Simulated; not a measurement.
# Br12Ru4, a composed functional: a self-consistent calculation at fixed positions

Program: an electronic-structure code (development build), plane waves with its own PAW datasets. The cell is a known structure type with other elements put in, at an estimated volume. It was generated, and needn't be a real material.

## Input

Lengths are in Å, energies in eV and positions fractional. Keys for the starting density, mixing and convergence are left out.

```yaml
crystal:
  lattice:
    - [-3.63490447, 5.13070682, 0.0]
    - [3.63490447, 0.0, 10.88902204]
    - [3.63490447, 5.13070682, 0.0]
  atoms:
    - { symbol: Br, position: [0.2784, 0.0746, 0.4476] }
    - { symbol: Br, position: [0.7962, 0.0746, 0.9778] }
    - { symbol: Br, position: [0.9778, 0.4254, 0.7962] }
    - { symbol: Br, position: [0.4476, 0.4254, 0.2784] }
    - { symbol: Br, position: [0.7216, 0.9254, 0.5524] }
    - { symbol: Br, position: [0.2038, 0.9254, 0.0222] }
    - { symbol: Br, position: [0.0222, 0.5746, 0.2038] }
    - { symbol: Br, position: [0.5524, 0.5746, 0.7216] }
    - { symbol: Ru, position: [0.04164, 0.08328, 0.20836] }
    - { symbol: Ru, position: [0.20836, 0.41672, 0.04164] }
    - { symbol: Ru, position: [0.95836, 0.91672, 0.79164] }
    - { symbol: Ru, position: [0.79164, 0.58328, 0.95836] }
    - { symbol: Br, position: [0.3445, 0.25, 0.9055] }
    - { symbol: Br, position: [0.9055, 0.25, 0.3445] }
    - { symbol: Br, position: [0.6555, 0.75, 0.0945] }
    - { symbol: Br, position: [0.0945, 0.75, 0.6555] }
kpoints:
  mp_grid: { grid: [3, 2, 3], shift: [0.5, 0.0, 0.5] }
magnetization:
  spin_polarized: false
scf:
  occupations: { method: fermi_dirac }
  lower_state_search: "off"
hamiltonian:
  pseudopotentials: { kind: paw }
  xc: { exchange: pbe, correlation: pbe }
basis:
  ecutwfc: 420
```

## Result

- Free energy: -56916.8872 eV per cell, -3557.3054 eV per atom (its zero depends on the PAW datasets)
- Energy extrapolated to zero smearing: -56916.5572 eV per cell
- Valence electrons: 148
- k-points at the start of the run: 8
- Spin: not polarised

Electrons near each atom are the smooth valence density's integral over a sphere (radii in Å: Br 1.40, Ru 1.40). The spheres may overlap, only waves up to 11 Å⁻¹ are summed, and the values aren't ionic charges.

| Atom | Electrons |
|---|---|
| Br 1 | 6.15 |
| Br 2 | 6.15 |
| Br 3 | 6.15 |
| Br 4 | 6.15 |
| Br 5 | 6.15 |
| Br 6 | 6.15 |
| Br 7 | 6.15 |
| Br 8 | 6.15 |
| Ru 9 | 15.28 |
| Ru 10 | 15.28 |
| Ru 11 | 15.28 |
| Ru 12 | 15.28 |
| Br 13 | 6.20 |
| Br 14 | 6.20 |
| Br 15 | 6.20 |
| Br 16 | 6.20 |

Long-wave Fourier components of the smooth valence density, as its integral over the cell times exp(-iG·r), in electrons:

| h k l | d, Å | Re | Im |
|---|---|---|---|
| 1 0 0 | 5.723 | 38.1 | 0.00 |
| 1 -1 0 | 5.723 | 38.1 | 0.00 |
| 0 0 1 | 5.723 | 38.1 | 0.00 |
| 0 1 1 | 5.723 | -38.1 | 0.00 |
| 0 2 0 | 5.444 | 30.8 | 0.00 |
| 1 1 1 | 4.641 | -27.2 | 0.00 |
| 1 -1 1 | 4.641 | 27.2 | 0.00 |
| 0 1 -1 | 4.593 | 2.86 | 0.00 |
| 1 1 0 | 4.593 | -2.86 | 0.00 |
| 1 -2 0 | 4.593 | -2.86 | 0.00 |
| 0 2 1 | 4.593 | -2.86 | 0.00 |
| 0 2 -1 | 3.511 | 26.1 | 0.00 |
| 1 2 0 | 3.511 | 26.1 | 0.00 |
| 1 -3 0 | 3.511 | 26.1 | 0.00 |

This state isn't known to be the ground state.
